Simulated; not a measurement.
# Pt6In3Sc3N8Be8Ca4, r2SCAN: a self-consistent calculation at fixed positions

Program: an electronic-structure code (development build), plane waves with its own PAW datasets. The cell is a stack of two films. It was generated, and needn't be a real material.

## Input

Lengths are in Å, energies in eV and positions fractional. Keys for the starting density, mixing and convergence are left out.

```yaml
crystal:
  lattice:
    - [4.883294, -0.036574, 0.022806]
    - [-2.236486, -4.280478, 0.000405]
    - [0.095384, -0.052008, 20.38302]
  atoms:
    - { symbol: Pt, position: [0.537346, 0.71962, 0.137745] }
    - { symbol: Pt, position: [0.872586, 0.38262, 0.294116] }
    - { symbol: Pt, position: [0.205295, 0.050618, 0.45258] }
    - { symbol: Pt, position: [0.864689, 0.379695, 0.059622] }
    - { symbol: Pt, position: [0.212071, 0.05157, 0.215249] }
    - { symbol: Pt, position: [0.535643, 0.713564, 0.371691] }
    - { symbol: In, position: [0.204274, 0.050708, 0.09636] }
    - { symbol: In, position: [0.542515, 0.723063, 0.253771] }
    - { symbol: In, position: [0.870549, 0.380162, 0.4125] }
    - { symbol: Sc, position: [0.537681, 0.712759, 0.019949] }
    - { symbol: Sc, position: [0.868923, 0.383921, 0.176212] }
    - { symbol: Sc, position: [0.19528, 0.04478, 0.333289] }
    - { symbol: "N", position: [0.999415, 0.730598, 0.571679] }
    - { symbol: "N", position: [0.39375, 0.343596, 0.814599] }
    - { symbol: "N", position: [0.040754, 0.375458, 0.694409] }
    - { symbol: "N", position: [0.426501, 0.980147, 0.936275] }
    - { symbol: "N", position: [0.470394, 0.934911, 0.653171] }
    - { symbol: "N", position: [0.868826, 0.546814, 0.89764] }
    - { symbol: "N", position: [0.429326, 0.298844, 0.532819] }
    - { symbol: "N", position: [0.836929, 0.90439, 0.776737] }
    - { symbol: Be, position: [0.763826, 0.073049, 0.707414] }
    - { symbol: Be, position: [0.156854, 0.669833, 0.947972] }
    - { symbol: Be, position: [0.312019, 0.012685, 0.585833] }
    - { symbol: Be, position: [0.702957, 0.616177, 0.825951] }
    - { symbol: Be, position: [0.707439, 0.614917, 0.52076] }
    - { symbol: Be, position: [0.10606, 0.219988, 0.762577] }
    - { symbol: Be, position: [0.17004, 0.673243, 0.642958] }
    - { symbol: Be, position: [0.553377, 0.273024, 0.886884] }
    - { symbol: Ca, position: [0.88881, 0.186515, 0.552377] }
    - { symbol: Ca, position: [0.281357, 0.788811, 0.795884] }
    - { symbol: Ca, position: [0.586665, 0.49106, 0.673042] }
    - { symbol: Ca, position: [0.980925, 0.094293, 0.91612] }
kpoints:
  mp_grid: { grid: [4, 4, 1], shift: [0.0, 0.5, 0.0] }
magnetization:
  spin_polarized: false
scf:
  occupations: { method: fermi_dirac }
  lower_state_search: "off"
hamiltonian:
  pseudopotentials: { kind: paw }
  xc: r2scan
basis:
  ecutwfc: 500
```

## Result

- Free energy: -109612.8879 eV per cell, -3425.4027 eV per atom (its zero depends on the PAW datasets)
- Energy extrapolated to zero smearing: -109612.7745 eV per cell
- Valence electrons: 276
- k-points at the start of the run: 8
- Spin: not polarised

Electrons near each atom are the smooth valence density's integral over a sphere (radii in Å: Pt 1.40, In 1.40, Sc 1.40, N 1.02, Be 1.31, Ca 1.40). The spheres may overlap, only waves up to 11 Å⁻¹ are summed, and the values aren't ionic charges.

| Atom | Electrons |
|---|---|
| Pt 1 | 17.26 |
| Pt 2 | 17.24 |
| Pt 3 | 17.14 |
| Pt 4 | 17.08 |
| Pt 5 | 17.24 |
| Pt 6 | 17.06 |
| In 7 | 11.65 |
| In 8 | 11.92 |
| In 9 | 11.67 |
| Sc 10 | 9.74 |
| Sc 11 | 9.95 |
| Sc 12 | 9.90 |
| N 13 | 5.11 |
| N 14 | 5.14 |
| N 15 | 5.18 |
| N 16 | 5.05 |
| N 17 | 5.18 |
| N 18 | 5.12 |
| N 19 | 5.12 |
| N 20 | 5.16 |
| Be 21 | 4.03 |
| Be 22 | 3.71 |
| Be 23 | 4.13 |
| Be 24 | 4.21 |
| Be 25 | 3.31 |
| Be 26 | 4.24 |
| Be 27 | 4.28 |
| Be 28 | 4.07 |
| Ca 29 | 8.68 |
| Ca 30 | 8.60 |
| Ca 31 | 8.59 |
| Ca 32 | 8.63 |

Long-wave Fourier components of the smooth valence density, as its integral over the cell times exp(-iG·r), in electrons:

| h k l | d, Å | Re | Im |
|---|---|---|---|
| 0 0 1 | 20.382 | 1.16 | -57.0 |
| 0 0 2 | 10.191 | -13.3 | -2.35 |
| 0 0 3 | 6.794 | -1.13 | -14.5 |
| 0 0 4 | 5.096 | -12.3 | -3.77 |
| 1 0 0 | 4.345 | 2.95 | 1.02 |
| 0 1 0 | 4.297 | 3.67 | -4.31 |
| 1 0 1 | 4.259 | -2.17 | 7.95 |
| 1 0 -1 | 4.240 | -6.26 | 6.10 |
| 0 1 1 | 4.209 | -5.25 | 10.4 |
| 0 1 -1 | 4.200 | -3.92 | 10.6 |
| 1 -1 0 | 4.144 | -0.81 | -2.17 |
| 0 0 5 | 4.076 | -3.49 | -5.15 |
| 1 -1 1 | 4.065 | -4.92 | 11.0 |
| 1 -1 -1 | 4.057 | -7.05 | 9.75 |

This state isn't known to be the ground state.
